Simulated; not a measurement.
# Ca2Ti2Si2O10, PBE: a self-consistent calculation at fixed positions

Program: an electronic-structure code (development build), plane waves with its own PAW datasets. The cell is strained, with displaced atoms. It was generated, and needn't be a real material.

## Input

Lengths are in Å, energies in eV and positions fractional. Keys for the starting density, mixing and convergence are left out.

```yaml
crystal:
  lattice:
    - [3.182083, 4.212808, -0.027101]
    - [3.265931, -4.275887, 0.009156]
    - [2.816793, -0.000524, -6.288476]
  atoms:
    - { symbol: Ca, position: [0.163432, 0.846208, 0.237693] }
    - { symbol: Ca, position: [0.827578, 0.177381, 0.754365] }
    - { symbol: Ti, position: [0.517221, 0.52055, 0.002774] }
    - { symbol: Ti, position: [0.502251, 0.504405, 0.507876] }
    - { symbol: Si, position: [0.198111, 0.807264, 0.751561] }
    - { symbol: Si, position: [0.806618, 0.183974, 0.256415] }
    - { symbol: O, position: [0.541177, 0.410804, 0.756152] }
    - { symbol: O, position: [0.438475, 0.573561, 0.248642] }
    - { symbol: O, position: [0.274881, 0.129134, 0.588132] }
    - { symbol: O, position: [0.865751, 0.748225, 0.902454] }
    - { symbol: O, position: [0.737991, 0.866517, 0.403203] }
    - { symbol: O, position: [0.104954, 0.21512, 0.098231] }
    - { symbol: O, position: [0.400208, 0.812569, 0.889534] }
    - { symbol: O, position: [0.184877, 0.629252, 0.627238] }
    - { symbol: O, position: [0.617253, 0.202987, 0.12714] }
    - { symbol: O, position: [0.809412, 0.386935, 0.400427] }
kpoints:
  mp_grid: { grid: [4, 4, 3], shift: [0.5, 0.0, 0.0] }
magnetization:
  spin_polarized: false
scf:
  occupations: { method: cold, width: 0.0966 }
  lower_state_search: "off"
hamiltonian:
  pseudopotentials: { kind: paw }
  xc: pbe
basis:
  ecutwfc: 420
```

## Result

- Free energy: -15599.6931 eV per cell, -974.9808 eV per atom (its zero depends on the PAW datasets)
- Energy extrapolated to zero smearing: -15599.6931 eV per cell
- Valence electrons: 112
- k-points at the start of the run: 24
- Spin: not polarised

Electrons near each atom are the smooth valence density's integral over a sphere (radii in Å: Ca 1.40, Ti 1.40, Si 1.40, O 0.95). The spheres may overlap, only waves up to 11 Å⁻¹ are summed, and the values aren't ionic charges.

| Atom | Electrons |
|---|---|
| Ca 1 | 8.70 |
| Ca 2 | 8.62 |
| Ti 3 | 12.79 |
| Ti 4 | 12.84 |
| Si 5 | 7.97 |
| Si 6 | 7.88 |
| O 7 | 5.86 |
| O 8 | 5.86 |
| O 9 | 5.85 |
| O 10 | 5.91 |
| O 11 | 5.92 |
| O 12 | 5.89 |
| O 13 | 5.94 |
| O 14 | 6.04 |
| O 15 | 5.99 |
| O 16 | 5.89 |

Long-wave Fourier components of the smooth valence density, as the integral over the cell of the density times exp(-iG·r), in electrons:

| h k l | d, Å | Re | Im |
|---|---|---|---|
| 0 0 1 | 6.280 | 0.59 | 0.33 |
| 0 1 0 | 4.881 | -14.6 | 0.84 |
| 1 0 0 | 4.784 | -17.7 | 1.94 |
| 0 1 1 | 4.695 | 4.24 | -0.34 |
| 1 0 1 | 4.641 | -1.19 | -0.41 |
| 1 -1 0 | 4.244 | 11.3 | -1.37 |
| 1 -1 1 | 3.530 | 1.34 | -0.93 |
| 1 -1 -1 | 3.502 | 1.11 | 2.59 |
| 0 1 -1 | 3.346 | 2.42 | 3.07 |
| 1 0 -1 | 3.303 | -1.53 | 1.57 |
| 1 1 1 | 3.217 | -0.64 | -3.56 |
| 0 1 2 | 3.171 | -27.3 | 1.32 |
| 1 0 2 | 3.164 | -29.1 | 1.67 |
| 0 0 2 | 3.140 | 0.40 | -1.47 |

This state isn't known to be the ground state.
